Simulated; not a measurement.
# CoTi11O24, PBE +U: a self-consistent calculation at fixed positions

Program: an electronic-structure code (development build), plane waves with its own PAW datasets. The cell is a crystal's, with a point defect. It was generated, and needn't be a real material.

## Input

Lengths are in Å, energies in eV and positions fractional. Keys for the starting density, mixing and convergence are left out.

```yaml
crystal:
  lattice:
    - [4.65381042, 4.65381042, 0.0]
    - [-4.65381042, 4.65381042, 0.0]
    - [0.0, 0.0, 9.00512317]
  atoms:
    - { symbol: Co, position: [0.0, 0.0, 0.0], spin: 4.0 }
    - { symbol: Ti, position: [0.0, 0.0, 0.333333333] }
    - { symbol: Ti, position: [0.0, 0.0, 0.666666667] }
    - { symbol: Ti, position: [0.5, 0.5, 0.0] }
    - { symbol: Ti, position: [0.5, 0.5, 0.333333333] }
    - { symbol: Ti, position: [0.5, 0.5, 0.666666667] }
    - { symbol: Ti, position: [0.5, 0.0, 0.166666667] }
    - { symbol: Ti, position: [0.5, 0.0, 0.5] }
    - { symbol: Ti, position: [0.5, 0.0, 0.833333333] }
    - { symbol: Ti, position: [0.0, 0.5, 0.166666667] }
    - { symbol: Ti, position: [0.0, 0.5, 0.5] }
    - { symbol: Ti, position: [0.0, 0.5, 0.833333333] }
    - { symbol: O, position: [0.31568961, 0.0, 0.0] }
    - { symbol: O, position: [0.304, 0.0, 0.333333333] }
    - { symbol: O, position: [0.304, 0.0, 0.666666667] }
    - { symbol: O, position: [0.804, 0.5, 0.0] }
    - { symbol: O, position: [0.804, 0.5, 0.333333333] }
    - { symbol: O, position: [0.804, 0.5, 0.666666667] }
    - { symbol: O, position: [0.68431039, 0.0, 0.0] }
    - { symbol: O, position: [0.696, 0.0, 0.333333333] }
    - { symbol: O, position: [0.696, 0.0, 0.666666667] }
    - { symbol: O, position: [0.196, 0.5, 0.0] }
    - { symbol: O, position: [0.196, 0.5, 0.333333333] }
    - { symbol: O, position: [0.196, 0.5, 0.666666667] }
    - { symbol: O, position: [0.5, 0.696, 0.166666667] }
    - { symbol: O, position: [0.5, 0.696, 0.5] }
    - { symbol: O, position: [0.5, 0.696, 0.833333333] }
    - { symbol: O, position: [0.0, 0.203619491, 0.173145826] }
    - { symbol: O, position: [0.0, 0.196, 0.5] }
    - { symbol: O, position: [0.0, 0.203619491, 0.826854174] }
    - { symbol: O, position: [0.5, 0.304, 0.166666667] }
    - { symbol: O, position: [0.5, 0.304, 0.5] }
    - { symbol: O, position: [0.5, 0.304, 0.833333333] }
    - { symbol: O, position: [0.0, 0.796380509, 0.173145826] }
    - { symbol: O, position: [0.0, 0.804, 0.5] }
    - { symbol: O, position: [0.0, 0.796380509, 0.826854174] }
kpoints:
  mp_grid: { grid: [3, 3, 2], shift: [0.0, 0.0, 0.0] }
magnetization:
  spin_polarized: true
scf:
  occupations: { method: fermi_dirac, width: 0.0134 }
hamiltonian:
  pseudopotentials: { kind: paw }
  xc: pbe
  hubbard:
    projectors: all-electron-ortho-atomic
    sites: [{ species: Co, l: d, u_eff: 6.26 }]
basis:
  ecutwfc: 420
total_charge: -1
```

## Result

- Free energy: -46271.1634 eV per cell, -1285.3101 eV per atom (its zero depends on the PAW datasets)
- Energy extrapolated to zero smearing: -46271.1598 eV per cell
- Valence electrons: 294
- k-points at the start of the run: 8
- Spin: collinear

Electrons near each atom are the smooth valence density's integral over a sphere (radii in Å: Co 1.39, Ti 1.40, O 0.95). The spheres may overlap, only waves up to 11 Å⁻¹ are summed, and the values aren't ionic charges. The spin moments are the program's own, from other spheres that don't overlap.

| Atom | Electrons | Spin moment, μB |
|---|---|---|
| Co 1 | 16.56 | 2.39 |
| Ti 2 | 11.75 | 0.01 |
| Ti 3 | 11.75 | 0.01 |
| Ti 4 | 11.72 | 0.00 |
| Ti 5 | 11.72 | 0.00 |
| Ti 6 | 11.72 | 0.00 |
| Ti 7 | 11.87 | 0.01 |
| Ti 8 | 11.71 | 0.00 |
| Ti 9 | 11.87 | 0.01 |
| Ti 10 | 11.86 | 0.01 |
| Ti 11 | 11.71 | 0.00 |
| Ti 12 | 11.86 | 0.01 |
| O 13 | 5.73 | -0.01 |
| O 14 | 5.74 | 0.00 |
| O 15 | 5.74 | 0.00 |
| O 16 | 5.74 | 0.00 |
| O 17 | 5.74 | -0.02 |
| O 18 | 5.74 | -0.02 |
| O 19 | 5.73 | -0.01 |
| O 20 | 5.74 | 0.00 |
| O 21 | 5.74 | 0.00 |
| O 22 | 5.74 | 0.00 |
| O 23 | 5.74 | -0.02 |
| O 24 | 5.74 | -0.02 |
| O 25 | 5.74 | 0.00 |
| O 26 | 5.75 | -0.01 |
| O 27 | 5.74 | 0.00 |
| O 28 | 5.70 | -0.09 |
| O 29 | 5.74 | 0.00 |
| O 30 | 5.70 | -0.09 |
| O 31 | 5.74 | 0.00 |
| O 32 | 5.75 | -0.01 |
| O 33 | 5.74 | 0.00 |
| O 34 | 5.70 | -0.09 |
| O 35 | 5.74 | 0.00 |
| O 36 | 5.70 | -0.09 |

Eigenvalues of the Hubbard occupation matrices (spin up; spin down):

- Co 1 3d: 0.87 0.97 1.00 1.00 1.00; 0.04 0.13 0.15 0.99 0.99

Long-wave Fourier components of the smooth valence density, as its integral over the cell times exp(-iG·r), in electrons:

| h k l | d, Å | Re | Im |
|---|---|---|---|
| 0 0 1 | 9.005 | 4.35 | 0.00 |
| 0 1 0 | 6.582 | 4.24 | 0.00 |
| 1 0 0 | 6.582 | 4.47 | 0.00 |
| 0 1 1 | 5.314 | 4.55 | 0.00 |
| 0 1 -1 | 5.314 | 4.55 | 0.00 |
| 1 0 1 | 5.314 | 3.71 | 0.00 |
| 1 0 -1 | 5.314 | 3.71 | 0.00 |
| 1 1 0 | 4.654 | 3.54 | 0.00 |
| 1 -1 0 | 4.654 | 3.54 | 0.00 |
| 0 0 2 | 4.503 | 3.82 | 0.00 |
| 1 1 1 | 4.134 | 3.86 | 0.00 |
| 1 1 -1 | 4.134 | 3.86 | 0.00 |
| 1 -1 1 | 4.134 | 3.86 | 0.00 |
| 1 -1 -1 | 4.134 | 3.86 | 0.00 |

This state isn't known to be the ground state.
